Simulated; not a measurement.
# TiNaO2, PBE +U: a self-consistent calculation at fixed positions

Program: an electronic-structure code (development build), plane waves with its own PAW datasets. The cell is a known structure type with other elements put in, then strained and with its atoms displaced. It was generated, and needn't be a real material.

## Input

Lengths are in Å, energies in eV and positions fractional. Keys for the starting density, mixing and convergence are left out.

```yaml
crystal:
  lattice:
    - [1.550918, 2.645864, -0.001968]
    - [-1.548971, 2.64474, -0.004463]
    - [-1.544685, 0.87386, 6.053467]
  atoms:
    - { symbol: Ti, position: [0.023678, 0.974059, 0.998094] }
    - { symbol: Na, position: [0.502188, 0.002636, 0.499001] }
    - { symbol: O, position: [0.254037, 0.453488, 0.821831] }
    - { symbol: O, position: [0.733945, 0.544131, 0.180053] }
kpoints:
  mp_grid: { grid: [7, 7, 3], shift: [0.5, 0.5, 0.5] }
magnetization:
  spin_polarized: true
scf:
  occupations: { method: fermi_dirac }
hamiltonian:
  pseudopotentials: { kind: paw }
  xc: pbe
  hubbard:
    projectors: all-electron-ortho-atomic
    sites: [{ species: Ti, l: d, u_eff: 2.04 }]
basis:
  ecutwfc: 420
```

## Result

- Free energy: -5123.7848 eV per cell, -1280.9462 eV per atom (its zero depends on the PAW datasets)
- Energy extrapolated to zero smearing: -5123.7818 eV per cell
- Valence electrons: 33
- k-points at the start of the run: 74
- Spin: collinear
- Total spin moment of the cell: about 1.0 μB

Electrons near each atom are the smooth valence density's integral over a sphere (radii in Å: Ti 1.40, Na 1.40, O 0.95). The spheres may overlap, only waves up to 11 Å⁻¹ are summed, and the values aren't ionic charges. The spin moments are the program's own, from other spheres that don't overlap.

| Atom | Electrons | Spin moment, μB |
|---|---|---|
| Ti 1 | 11.39 | 0.68 |
| Na 2 | 8.26 | 0.01 |
| O 3 | 5.72 | 0.00 |
| O 4 | 5.71 | 0.00 |

Eigenvalues of the Hubbard occupation matrices (spin up; spin down):

- Ti 1 3d: 0.14 0.14 0.23 0.24 0.93; 0.08 0.10 0.11 0.21 0.22

Long-wave Fourier components of the smooth valence density, as its integral over the cell times exp(-iG·r), in electrons:

| h k l | d, Å | Re | Im |
|---|---|---|---|
| 0 0 1 | 6.056 | 7.09 | 0.03 |
| 0 0 2 | 3.028 | 8.02 | 0.33 |
| 1 0 0 | 2.647 | -0.33 | -0.91 |
| 0 1 1 | 2.644 | -1.14 | 1.21 |
| 1 1 0 | 2.619 | -1.54 | 0.20 |
| 0 1 0 | 2.567 | 4.79 | 0.89 |
| 1 0 -1 | 2.566 | 5.03 | -1.49 |
| 1 1 1 | 2.538 | 4.74 | -0.29 |
| 1 0 1 | 2.305 | 17.9 | -0.62 |
| 0 1 2 | 2.301 | 17.5 | 1.01 |
| 1 1 -1 | 2.288 | 17.2 | 0.09 |
| 0 1 -1 | 2.156 | -4.84 | 0.88 |
| 1 0 -2 | 2.154 | -5.33 | -1.01 |
| 1 1 2 | 2.136 | -4.44 | 0.16 |

This state isn't known to be the ground state.
